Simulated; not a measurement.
# TbB2Co3, r2SCAN: a self-consistent calculation at fixed positions

Program: an electronic-structure code (development build), plane waves with its own PAW datasets. The cell is strained, with displaced atoms. It was generated, and needn't be a real material.

## Input

Lengths are in Å, energies in eV and positions fractional. Keys for the starting density, mixing and convergence are left out.

```yaml
crystal:
  lattice:
    - [5.158344, -0.019308, -0.045406]
    - [-2.595893, 4.501661, 0.011823]
    - [-0.027075, -0.007491, 3.102441]
  atoms:
    - { symbol: Tb, position: [0.010287, 0.045917, 0.035482], spin: 6.0 }
    - { symbol: B, position: [0.352781, 0.700287, 0.991477], spin: 0.0 }
    - { symbol: B, position: [0.705175, 0.351493, 0.041092], spin: 0.0 }
    - { symbol: Co, position: [0.478333, 0.00246, 0.528799], spin: -3.0 }
    - { symbol: Co, position: [0.506196, 0.483975, 0.476202], spin: 3.0 }
    - { symbol: Co, position: [0.982899, 0.466063, 0.55612], spin: -3.0 }
kpoints:
  mp_grid: { grid: [4, 4, 6], shift: [0.0, 0.0, 0.0] }
magnetization:
  spin_polarized: true
scf:
  occupations: { method: gaussian, width: 0.1122 }
hamiltonian:
  pseudopotentials: { kind: paw }
  xc: r2scan
basis:
  ecutwfc: 500
```

## Result

- Free energy: -25665.9573 eV per cell, -4277.6596 eV per atom (its zero depends on the PAW datasets)
- Energy extrapolated to zero smearing: -25665.9474 eV per cell
- Valence electrons: 76
- k-points at the start of the run: 52
- Spin: collinear
- Total spin moment of the cell: about 6.1 μB

Electrons near each atom are the smooth valence density's integral over a sphere (radii in Å: Tb 1.40, B 1.15, Co 1.39). The spheres may overlap, only waves up to 11 Å⁻¹ are summed, and the values aren't ionic charges. The spin moments are the program's own, from other spheres that don't overlap.

| Atom | Electrons | Spin moment, μB |
|---|---|---|
| Tb 1 | 16.85 | 6.04 |
| B 2 | 2.80 | 0.00 |
| B 3 | 3.02 | -0.02 |
| Co 4 | 17.15 | -0.72 |
| Co 5 | 17.02 | 0.74 |
| Co 6 | 17.32 | -0.04 |

Long-wave Fourier components of the smooth valence density, as its integral over the cell times exp(-iG·r), in electrons:

| h k l | d, Å | Re | Im |
|---|---|---|---|
| 0 1 0 | 4.492 | -2.16 | -8.75 |
| 1 -1 0 | 4.487 | -2.80 | 0.60 |
| 1 0 0 | 4.458 | -1.84 | -0.44 |
| 0 0 1 | 3.102 | -23.1 | 1.95 |
| 1 -2 0 | 2.598 | -0.94 | 2.52 |
| 1 1 0 | 2.581 | 0.35 | -8.63 |
| 2 -1 0 | 2.579 | -0.08 | 6.46 |
| 1 0 -1 | 2.568 | 20.7 | -2.04 |
| 1 -1 -1 | 2.567 | 19.2 | 14.2 |
| 0 1 -1 | 2.558 | 19.2 | 3.10 |
| 0 1 1 | 2.547 | 18.7 | -1.03 |
| 1 -1 1 | 2.537 | 18.7 | -5.42 |
| 1 0 1 | 2.526 | 20.6 | 0.95 |
| 0 2 0 | 2.246 | 36.8 | 1.73 |

This state isn't known to be the ground state. An open f shell has many self-consistent states, and a run often ends in a higher one.
